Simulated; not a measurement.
# Fe2O4Tl2, PBE +U: a self-consistent calculation at fixed positions

Program: an electronic-structure code (development build), plane waves with its own PAW datasets. The cell is strained, with displaced atoms. It was generated, and needn't be a real material.

## Input

Lengths are in Å, energies in eV and positions fractional. Keys for the starting density, mixing and convergence are left out.

```yaml
crystal:
  lattice:
    - [5.5907, 0.128499, -0.064514]
    - [-2.684067, 4.63474, -0.099318]
    - [-0.130823, -3.26603, 4.961701]
  atoms:
    - { symbol: Fe, position: [0.381537, 0.734439, 0.114828], spin: 4.0 }
    - { symbol: Fe, position: [0.632412, 0.257338, 0.89142], spin: -4.0 }
    - { symbol: O, position: [0.524284, 0.005076, 0.475632], spin: 0.0 }
    - { symbol: O, position: [0.482297, 0.016275, 0.026375], spin: 0.0 }
    - { symbol: O, position: [0.985397, 0.478899, 0.998048], spin: 0.0 }
    - { symbol: O, position: [0.469492, 0.468883, 0.9721], spin: 0.0 }
    - { symbol: Tl, position: [0.117407, 0.212315, 0.325758], spin: 0.0 }
    - { symbol: Tl, position: [0.842809, 0.767985, 0.623935], spin: 0.0 }
kpoints:
  mp_grid: { grid: [4, 5, 4], shift: [0.0, 0.5, 0.0] }
magnetization:
  spin_polarized: true
scf:
  occupations: { method: fermi_dirac }
hamiltonian:
  pseudopotentials: { kind: paw }
  xc: pbe
  hubbard:
    projectors: all-electron-ortho-atomic
    sites: [{ species: Fe, l: d, u_eff: 5.49 }]
basis:
  ecutwfc: 420
```

## Result

- Free energy: -34108.7668 eV per cell, -4263.5959 eV per atom (its zero depends on the PAW datasets)
- Energy extrapolated to zero smearing: -34108.7661 eV per cell
- Valence electrons: 82
- k-points at the start of the run: 42
- Spin: collinear
- Total spin moment of the cell: about 0.0 μB

Electrons near each atom are the smooth valence density's integral over a sphere (radii in Å: Fe 1.40, O 0.95, Tl 1.40). The spheres may overlap, only waves up to 11 Å⁻¹ are summed, and the values aren't ionic charges. The spin moments are the program's own, from other spheres that don't overlap.

| Atom | Electrons | Spin moment, μB |
|---|---|---|
| Fe 1 | 18.21 | 3.13 |
| Fe 2 | 17.75 | -3.19 |
| O 3 | 5.68 | 0.03 |
| O 4 | 5.86 | 0.00 |
| O 5 | 5.89 | -0.06 |
| O 6 | 6.00 | 0.01 |
| Tl 7 | 11.11 | -0.01 |
| Tl 8 | 11.12 | 0.02 |

Long-wave Fourier components of the smooth valence density, as its integral over the cell times exp(-iG·r), in electrons:

| h k l | d, Å | Re | Im |
|---|---|---|---|
| 0 0 1 | 4.867 | 20.1 | -2.96 |
| 1 0 0 | 4.579 | -17.2 | 2.06 |
| 0 1 -1 | 4.538 | -16.3 | -1.51 |
| 1 -1 0 | 4.466 | -11.9 | 1.93 |
| 1 0 -1 | 4.159 | 1.96 | -2.83 |
| 1 -1 1 | 3.972 | -2.13 | 0.61 |
| 0 1 0 | 3.852 | 1.29 | -2.26 |
| 0 1 -2 | 2.960 | -35.4 | 1.68 |
| 1 -1 -1 | 2.871 | -33.6 | -1.17 |
| 1 0 1 | 2.863 | -34.0 | -3.15 |
| 2 -1 0 | 2.793 | 32.8 | -1.01 |
| 1 1 -1 | 2.783 | 33.9 | -1.78 |
| 1 -2 1 | 2.677 | 32.2 | -1.51 |
| 1 0 -2 | 2.562 | -5.78 | 2.93 |

This state isn't known to be the ground state.
